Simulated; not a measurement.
# Ni3Mn, PBE: a self-consistent calculation at fixed positions

Program: an electronic-structure code (development build), plane waves with its own PAW datasets. The cell matches entry 1523338 of the Crystallography Open Database, at 1.002 times its volume per atom.

## Input

Lengths are in Å, energies in eV and positions fractional. Keys for the starting density, mixing and convergence are left out.

```yaml
crystal:
  lattice:
    - [3.595859, 0.0, 0.0]
    - [0.0, 3.595859, 0.0]
    - [0.0, 0.0, 3.595859]
  atoms:
    - { symbol: Ni, position: [0.0, 0.5, 0.5] }
    - { symbol: Ni, position: [0.5, 0.0, 0.5] }
    - { symbol: Ni, position: [0.5, 0.5, 0.0] }
    - { symbol: Mn, position: [0.0, 0.0, 0.0] }
kpoints:
  mp_grid: { grid: [5, 5, 5], shift: [0.0, 0.0, 0.0] }
magnetization:
  spin_polarized: false
scf:
  occupations: { method: fermi_dirac }
  lower_state_search: "off"
hamiltonian:
  pseudopotentials: { kind: paw }
  xc: pbe
basis:
  ecutwfc: 420
```

## Result

- Free energy: -21417.4453 eV per cell, -5354.3613 eV per atom (its zero depends on the PAW datasets)
- Energy extrapolated to zero smearing: -21417.2804 eV per cell
- Valence electrons: 69
- k-points at the start of the run: 10
- Spin: not polarised

Electrons near each atom are the smooth valence density's integral over a sphere (radii in Å: Ni 1.38, Mn 1.40). The spheres may overlap, only waves up to 11 Å⁻¹ are summed, and the values aren't ionic charges.

| Atom | Electrons |
|---|---|
| Ni 1 | 17.82 |
| Ni 2 | 17.82 |
| Ni 3 | 17.82 |
| Mn 4 | 14.70 |

Long-wave Fourier components of the smooth valence density, as its integral over the cell times exp(-iG·r), in electrons:

| h k l | d, Å | Re | Im |
|---|---|---|---|
| 0 0 1 | 3.596 | -3.21 | 0.00 |
| 0 1 0 | 3.596 | -3.21 | 0.00 |
| 1 0 0 | 3.596 | -3.21 | 0.00 |
| 0 1 1 | 2.543 | -3.17 | 0.00 |
| 0 1 -1 | 2.543 | -3.17 | 0.00 |
| 1 0 1 | 2.543 | -3.17 | 0.00 |
| 1 0 -1 | 2.543 | -3.17 | 0.00 |
| 1 1 0 | 2.543 | -3.17 | 0.00 |
| 1 -1 0 | 2.543 | -3.17 | 0.00 |
| 1 1 1 | 2.076 | 40.0 | 0.00 |
| 1 1 -1 | 2.076 | 40.0 | 0.00 |
| 1 -1 1 | 2.076 | 40.0 | 0.00 |
| 1 -1 -1 | 2.076 | 40.0 | 0.00 |
| 0 0 2 | 1.798 | 35.1 | 0.00 |

This state isn't known to be the ground state.
